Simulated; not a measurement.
# Ca2H2I2, PBE: a self-consistent calculation at fixed positions

Program: an electronic-structure code (development build), plane waves with its own PAW datasets. The cell is strained, with displaced atoms. It was generated, and needn't be a real material.

## Input

Lengths are in Å, energies in eV and positions fractional. Keys for the starting density, mixing and convergence are left out.

```yaml
crystal:
  lattice:
    - [3.974599, -0.026767, 0.014316]
    - [-0.026767, 4.055334, -0.000962]
    - [0.031441, -0.002113, 9.218912]
  atoms:
    - { symbol: Ca, position: [0.010451, 0.515933, 0.159319] }
    - { symbol: Ca, position: [0.541959, 0.020816, 0.871586] }
    - { symbol: H, position: [0.985048, 0.970076, 0.002114] }
    - { symbol: H, position: [0.516158, 0.517687, 0.005158] }
    - { symbol: I, position: [0.01531, 0.479816, 0.658778] }
    - { symbol: I, position: [0.466834, 0.991607, 0.319716] }
kpoints:
  mp_grid: { grid: [5, 5, 2], shift: [0.0, 0.0, 0.0] }
magnetization:
  spin_polarized: false
scf:
  occupations: { method: fermi_dirac }
  lower_state_search: "off"
hamiltonian:
  pseudopotentials: { kind: paw }
  xc: pbe
basis:
  ecutwfc: 420
```

## Result

- Free energy: -18697.6424 eV per cell, -3116.2737 eV per atom (its zero depends on the PAW datasets)
- Energy extrapolated to zero smearing: -18697.6424 eV per cell
- Valence electrons: 56
- k-points at the start of the run: 26
- Spin: not polarised

Electrons near each atom are the smooth valence density's integral over a sphere (radii in Å: Ca 1.40, H 0.66, I 1.40). The spheres may overlap, only waves up to 11 Å⁻¹ are summed, and the values aren't ionic charges.

| Atom | Electrons |
|---|---|
| Ca 1 | 8.39 |
| Ca 2 | 8.36 |
| H 3 | 0.65 |
| H 4 | 0.65 |
| I 5 | 15.11 |
| I 6 | 15.16 |

Long-wave Fourier components of the smooth valence density, as its integral over the cell times exp(-iG·r), in electrons:

| h k l | d, Å | Re | Im |
|---|---|---|---|
| 0 0 1 | 9.219 | -2.21 | -2.14 |
| 0 0 2 | 4.609 | -15.6 | -1.44 |
| 0 1 0 | 4.055 | 0.04 | -0.85 |
| 1 0 0 | 3.974 | 0.45 | -2.26 |
| 0 1 -1 | 3.712 | -0.71 | 11.2 |
| 0 1 1 | 3.711 | 5.36 | -10.0 |
| 1 0 1 | 3.659 | -5.15 | 13.2 |
| 1 0 -1 | 3.640 | 0.55 | -7.70 |
| 0 0 3 | 3.073 | 11.8 | 7.06 |
| 0 1 -2 | 3.045 | 0.08 | -27.7 |
| 0 1 2 | 3.044 | -0.57 | 28.1 |
| 1 0 2 | 3.020 | -0.98 | -25.3 |
| 1 0 -2 | 3.000 | 1.14 | 29.2 |
| 1 -1 0 | 2.857 | -28.1 | 1.09 |

This state isn't known to be the ground state.
